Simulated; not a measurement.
# MnS, CAM-B3LYP: a self-consistent calculation at fixed positions

Program: an electronic-structure code (development build), plane waves with its own PAW datasets. The cell is a known structure type with other elements put in, at an estimated volume. It was generated, and needn't be a real material.

## Input

Lengths are in Å, energies in eV and positions fractional. Keys for the starting density, mixing and convergence are left out.

```yaml
crystal:
  lattice:
    - [0.0, 2.555546, 2.555546]
    - [2.555546, 0.0, 2.555546]
    - [2.555546, 2.555546, 0.0]
  atoms:
    - { symbol: Mn, position: [0.0, 0.0, 0.0], spin: 4.5 }
    - { symbol: S, position: [0.5, 0.5, 0.5] }
kpoints:
  mp_grid: { grid: [6, 6, 6], shift: [0, 0, 0] }
magnetization:
  spin_polarized: true
scf:
  occupations: { method: fermi_dirac }
hamiltonian:
  pseudopotentials: { kind: paw }
  xc: cam_b3lyp
basis:
  ecutwfc: 420
```

## Result

- Free energy: -4814.4847 eV per cell, -2407.2423 eV per atom (its zero depends on the PAW datasets)
- Energy extrapolated to zero smearing: -4814.4847 eV per cell
- Valence electrons: 21
- k-points at the start of the run: 16
- Spin: collinear
- Total spin moment of the cell: about 5.0 μB

Electrons near each atom are the smooth valence density's integral over a sphere (radii in Å: Mn 1.40, S 1.32). The spheres may overlap, only waves up to 11 Å⁻¹ are summed, and the values aren't ionic charges. The spin moments are the program's own, from other spheres that don't overlap.

| Atom | Electrons | Spin moment, μB |
|---|---|---|
| Mn 1 | 13.99 | 4.47 |
| S 2 | 5.60 | 0.19 |

Long-wave Fourier components of the smooth valence density, as its integral over the cell times exp(-iG·r), in electrons:

| h k l | d, Å | Re | Im |
|---|---|---|---|
| 0 0 1 | 2.951 | 7.57 | 0.00 |
| 0 1 0 | 2.951 | 7.57 | 0.00 |
| 1 0 0 | 2.951 | 7.57 | 0.00 |
| 1 1 1 | 2.951 | 7.57 | 0.00 |
| 0 1 1 | 2.555 | 11.3 | 0.00 |
| 1 0 1 | 2.555 | 11.3 | 0.00 |
| 1 1 0 | 2.555 | 11.3 | 0.00 |
| 1 2 1 | 1.807 | 7.25 | 0.00 |
| 2 1 1 | 1.807 | 7.25 | 0.00 |
| 0 1 -1 | 1.807 | 7.25 | 0.00 |
| 1 0 -1 | 1.807 | 7.25 | 0.00 |
| 1 1 2 | 1.807 | 7.25 | 0.00 |
| 1 -1 0 | 1.807 | 7.25 | 0.00 |
| 0 1 2 | 1.541 | 5.56 | 0.00 |

This state isn't known to be the ground state.
